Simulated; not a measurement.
# Ru2LiO6Ag3, PBE: a self-consistent calculation at fixed positions

Program: an electronic-structure code (development build), plane waves with its own PAW datasets. The cell is strained, with displaced atoms. It was generated, and needn't be a real material.

## Input

Lengths are in Å, energies in eV and positions fractional. Keys for the starting density, mixing and convergence are left out.

```yaml
crystal:
  lattice:
    - [2.614852, 4.515296, 0.000865]
    - [2.608092, -4.511386, 0.001405]
    - [1.764151, 0.001698, -6.291847]
  atoms:
    - { symbol: Ru, position: [0.329937, 0.68152, 0.999336] }
    - { symbol: Ru, position: [0.67091, 0.317651, 0.99264] }
    - { symbol: Li, position: [0.964676, 0.002283, 0.004427] }
    - { symbol: O, position: [0.414648, 0.385912, 0.844245] }
    - { symbol: O, position: [0.584284, 0.599282, 0.168199] }
    - { symbol: O, position: [0.716817, 0.101303, 0.840682] }
    - { symbol: O, position: [0.932802, 0.286248, 0.16471] }
    - { symbol: O, position: [0.279722, 0.928603, 0.139799] }
    - { symbol: O, position: [0.052982, 0.688652, 0.844075] }
    - { symbol: Ag, position: [0.851059, 0.193066, 0.507768] }
    - { symbol: Ag, position: [0.168454, 0.813389, 0.499223] }
    - { symbol: Ag, position: [0.512916, 0.524661, 0.485083] }
kpoints:
  mp_grid: { grid: [4, 4, 3], shift: [0.0, 0.5, 0.0] }
magnetization:
  spin_polarized: false
scf:
  occupations: { method: fermi_dirac }
  lower_state_search: "off"
hamiltonian:
  pseudopotentials: { kind: paw }
  xc: pbe
basis:
  ecutwfc: 420
```

## Result

- Free energy: -38130.9133 eV per cell, -3177.5761 eV per atom (its zero depends on the PAW datasets)
- Energy extrapolated to zero smearing: -38130.7653 eV per cell
- Valence electrons: 128
- k-points at the start of the run: 24
- Spin: not polarised

Electrons near each atom are the smooth valence density's integral over a sphere (radii in Å: Ru 1.40, Li 1.40, O 0.95, Ag 1.40). The spheres may overlap, only waves up to 11 Å⁻¹ are summed, and the values aren't ionic charges.

| Atom | Electrons |
|---|---|
| Ru 1 | 16.05 |
| Ru 2 | 16.59 |
| Li 3 | 3.51 |
| O 4 | 5.67 |
| O 5 | 5.69 |
| O 6 | 5.90 |
| O 7 | 5.69 |
| O 8 | 5.79 |
| O 9 | 5.74 |
| Ag 10 | 18.08 |
| Ag 11 | 18.02 |
| Ag 12 | 18.12 |

Long-wave Fourier components of the smooth valence density, as the integral over the cell of the density times exp(-iG·r), in electrons:

| h k l | d, Å | Re | Im |
|---|---|---|---|
| 0 0 1 | 6.293 | -2.24 | -0.25 |
| 1 -1 0 | 4.513 | -18.4 | 1.55 |
| 1 0 0 | 4.396 | -9.50 | 1.08 |
| 0 1 0 | 4.391 | -14.2 | 0.67 |
| 1 0 1 | 4.084 | -12.6 | 1.20 |
| 0 1 1 | 4.079 | -1.72 | -1.65 |
| 1 -1 1 | 3.668 | -9.19 | -5.49 |
| 1 -1 -1 | 3.667 | -12.5 | 1.05 |
| 1 0 -1 | 3.261 | -8.47 | -1.55 |
| 0 1 -1 | 3.259 | -6.34 | -3.27 |
| 0 0 2 | 3.146 | 49.8 | 2.32 |
| 1 0 2 | 2.903 | -6.32 | -4.54 |
| 0 1 2 | 2.901 | -6.02 | -1.74 |
| 1 1 1 | 2.588 | -30.2 | 3.96 |

This state isn't known to be the ground state.
